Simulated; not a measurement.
# O2NaCu, a composed functional: a self-consistent calculation at fixed positions

Program: an electronic-structure code (development build), plane waves with its own PAW datasets. The cell matches entry 1527508 of the Crystallography Open Database, at 0.966 times its volume per atom.

## Input

Lengths are in Å, energies in eV and positions fractional. Keys for the starting density, mixing and convergence are left out.

```yaml
crystal:
  lattice:
    - [2.71671637, 0.0, 0.0]
    - [-4.07543046, 5.18639741, 0.0]
    - [-1.35982134, -0.03318783, 3.14068428]
  atoms:
    - { symbol: O, position: [0.805, 0.23, 0.92] }
    - { symbol: O, position: [0.195, 0.77, 0.08] }
    - { symbol: Na, position: [0.5, 0.5, 0.5] }
    - { symbol: Cu, position: [0.0, 0.0, 0.0] }
kpoints:
  mp_grid: { grid: [9, 4, 6], shift: [0.0, 0.0, 0.5] }
magnetization:
  spin_polarized: false
scf:
  occupations: { method: gaussian, width: 0.2884 }
  lower_state_search: "off"
hamiltonian:
  pseudopotentials: { kind: paw }
  xc: { exchange: r2scan, correlation: pbesol }
basis:
  ecutwfc: 500
```

## Result

- Free energy: -9265.7763 eV per cell, -2316.4441 eV per atom (its zero depends on the PAW datasets)
- Energy extrapolated to zero smearing: -9265.7761 eV per cell
- Valence electrons: 40
- k-points at the start of the run: 108
- Spin: not polarised

Electrons near each atom are the smooth valence density's integral over a sphere (radii in Å: O 0.95, Na 1.40, Cu 1.40). The spheres may overlap, only waves up to 11 Å⁻¹ are summed, and the values aren't ionic charges.

| Atom | Electrons |
|---|---|
| O 1 | 5.72 |
| O 2 | 5.72 |
| Na 3 | 8.52 |
| Cu 4 | 19.88 |

Long-wave Fourier components of the smooth valence density, as its integral over the cell times exp(-iG·r), in electrons:

| h k l | d, Å | Re | Im |
|---|---|---|---|
| 0 1 0 | 5.186 | 10.5 | 0.00 |
| 0 0 1 | 3.141 | 15.9 | 0.00 |
| 0 1 -1 | 2.699 | 16.9 | 0.00 |
| 0 1 1 | 2.674 | 24.7 | 0.00 |
| 0 2 0 | 2.593 | 11.8 | 0.00 |
| 1 -1 -1 | 2.427 | 2.58 | 0.00 |
| 1 -2 0 | 2.426 | 2.58 | 0.00 |
| 1 -2 -1 | 2.422 | 12.2 | 0.00 |
| 1 -1 0 | 2.422 | 12.2 | 0.00 |
| 1 0 -1 | 2.027 | 21.6 | 0.00 |
| 1 -3 0 | 2.026 | 21.6 | 0.00 |
| 1 -3 -1 | 2.019 | 8.17 | 0.00 |
| 1 0 0 | 2.018 | 8.17 | 0.00 |
| 0 2 -1 | 2.010 | 0.18 | 0.00 |

This state isn't known to be the ground state.
